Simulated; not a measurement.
# As2, a composed functional: a self-consistent calculation at fixed positions

Program: an electronic-structure code (development build), plane waves with its own PAW datasets. The cell is strained, with displaced atoms. It was generated, and needn't be a real material.

## Input

Lengths are in Å, energies in eV and positions fractional. Keys for the starting density, mixing and convergence are left out.

```yaml
crystal:
  lattice:
    - [1.948963, 3.405129, 0.049787]
    - [-1.954792, 3.408494, 0.043916]
    - [0.007433, -2.220619, 3.527016]
  atoms:
    - { symbol: As, position: [0.223704, 0.235409, 0.6876] }
    - { symbol: As, position: [0.786508, 0.762164, 0.325127] }
kpoints:
  mp_grid: { grid: [4, 4, 3], shift: [0, 0, 0] }
magnetization:
  spin_polarized: false
scf:
  occupations: { method: fermi_dirac, width: 0.031 }
hamiltonian:
  pseudopotentials: { kind: paw }
  xc: { exchange: pbe, correlation: pbe, exx: { coeff: 0.086 } }
basis:
  ecutwfc: 420
```

## Result

The hybrid ran on the mesh above. Its free energy and density were then corrected to a 6×6×5 mesh, by adding the change that a PBE run showed between the two meshes.

- Free energy: -9712.8887 eV per cell, -4856.4444 eV per atom (its zero depends on the PAW datasets)
- Valence electrons: 30
- k-points at the start of the run: 26
- Spin: not polarised

Electrons near each atom are the smooth valence density's integral over a sphere (radii in Å: As 1.40). The spheres may overlap, only waves up to 11 Å⁻¹ are summed, and the values aren't ionic charges.

| Atom | Electrons |
|---|---|
| As 1 | 13.86 |
| As 2 | 13.86 |

Long-wave Fourier components of the smooth valence density, as its integral over the cell times exp(-iG·r), in electrons:

| h k l | d, Å | Re | Im |
|---|---|---|---|
| 0 0 1 | 3.557 | -9.20 | 0.37 |
| 1 0 0 | 3.241 | 4.10 | -0.13 |
| 0 1 0 | 3.241 | 1.77 | 0.01 |
| 1 1 -1 | 3.219 | 3.14 | 0.05 |
| 1 1 0 | 2.908 | -18.8 | 0.46 |
| 0 1 -1 | 2.847 | -18.1 | -0.86 |
| 1 0 -1 | 2.837 | -18.7 | -0.15 |
| 1 0 1 | 2.112 | 12.1 | -0.88 |
| 0 1 1 | 2.108 | 13.1 | -0.42 |
| 1 1 -2 | 2.072 | 12.3 | 0.68 |
| 1 2 -1 | 1.964 | 14.0 | 0.32 |
| 2 1 -1 | 1.961 | 14.0 | -0.23 |
| 1 -1 0 | 1.952 | 13.8 | -0.55 |
| 1 1 1 | 1.832 | 8.46 | -0.55 |

This state isn't known to be the ground state.
